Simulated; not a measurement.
# Cr2ZnSnS4, BLYP with spin-orbit coupling: a self-consistent calculation at fixed positions

Program: an electronic-structure code (development build), plane waves with its own PAW datasets. The cell is a known structure type with other elements put in, at an estimated volume. It was generated, and needn't be a real material.

## Input

Lengths are in Å, energies in eV and positions fractional. Keys for the starting density, mixing and convergence are left out.

```yaml
crystal:
  lattice:
    - [0.0, 5.409763, 0.0]
    - [5.409763, 0.0, 0.0]
    - [2.704882, 2.704882, -5.400405]
  atoms:
    - { symbol: Cr, position: [0.0, 0.0, 0.0], spin: 3, spin_axis: [0.40872, 0.40872, -0.81602] }
    - { symbol: Cr, position: [0.75, 0.25, 0.5], spin: -3, spin_axis: [0.40872, 0.40872, -0.81602] }
    - { symbol: Zn, position: [0.25, 0.75, 0.5] }
    - { symbol: Sn, position: [0.5, 0.5, 0.0] }
    - { symbol: S, position: [0.37161, 0.88441, 0.74358] }
    - { symbol: S, position: [0.11559, 0.11519, 0.25642] }
    - { symbol: S, position: [0.88481, 0.37201, 0.74358] }
    - { symbol: S, position: [0.62799, 0.62839, 0.25642] }
kpoints:
  mp_grid: { grid: [4, 4, 4], shift: [0.0, 0.0, 0.5] }
magnetization:
  noncollinear: true
  spin_orbit: true
scf:
  occupations: { method: fermi_dirac }
hamiltonian:
  pseudopotentials: { kind: paw_fr }
  xc: blyp
basis:
  ecutwfc: 420
```

## Result

- Free energy: -19769.3598 eV per cell, -2471.1700 eV per atom (its zero depends on the PAW datasets)
- Energy extrapolated to zero smearing: -19769.3230 eV per cell
- Valence electrons: 78
- k-points at the start of the run: 64
- Spin: spinor wavefunctions
- Total spin moment of the cell: about (0.0, 0.0, 0.1) μB

Electrons near each atom are the smooth valence density's integral over a sphere (radii in Å: Cr 1.40, Zn 1.40, Sn 1.40, S 1.32). The spheres may overlap, only waves up to 11 Å⁻¹ are summed, and the values aren't ionic charges. The spin moments are the program's own, under a smooth weight round each atom that overlaps its neighbours', so an atom can show some of a neighbour's spin and they needn't add up to the total.

| Atom | Electrons | Spin moment (x, y, z), μB |
|---|---|---|
| Cr 1 | 13.48 | 1.25, 1.25, -2.49 |
| Cr 2 | 13.47 | -1.25, -1.26, 2.51 |
| Zn 3 | 11.53 | 0.00, 0.00, 0.00 |
| Sn 4 | 12.49 | 0.00, 0.00, 0.01 |
| S 5 | 5.60 | 0.00, 0.00, 0.00 |
| S 6 | 5.60 | 0.00, 0.00, 0.00 |
| S 7 | 5.60 | 0.00, 0.00, 0.00 |
| S 8 | 5.60 | 0.00, 0.00, 0.00 |

Long-wave Fourier components of the smooth valence density, as its integral over the cell times exp(-iG·r), in electrons:

| h k l | d, Å | Re | Im |
|---|---|---|---|
| 0 0 1 | 5.400 | 0.14 | 0.00 |
| 0 1 1 | 4.837 | 1.37 | 1.57 |
| 1 0 1 | 4.837 | 1.37 | -1.57 |
| 0 1 0 | 4.837 | 1.37 | -1.57 |
| 1 0 0 | 4.837 | 1.37 | 1.57 |
| 1 -1 0 | 3.825 | 0.25 | 0.00 |
| 1 1 1 | 3.825 | 0.25 | 0.00 |
| 1 1 2 | 3.122 | 36.3 | 11.4 |
| 1 -1 1 | 3.122 | 36.3 | -11.4 |
| 1 -1 -1 | 3.122 | 36.3 | 11.4 |
| 1 1 0 | 3.122 | 36.3 | -11.4 |
| 0 1 2 | 2.997 | 1.05 | -1.05 |
| 1 0 2 | 2.997 | 1.05 | 1.05 |
| 0 1 -1 | 2.997 | 1.05 | 1.05 |

This state isn't known to be the ground state.
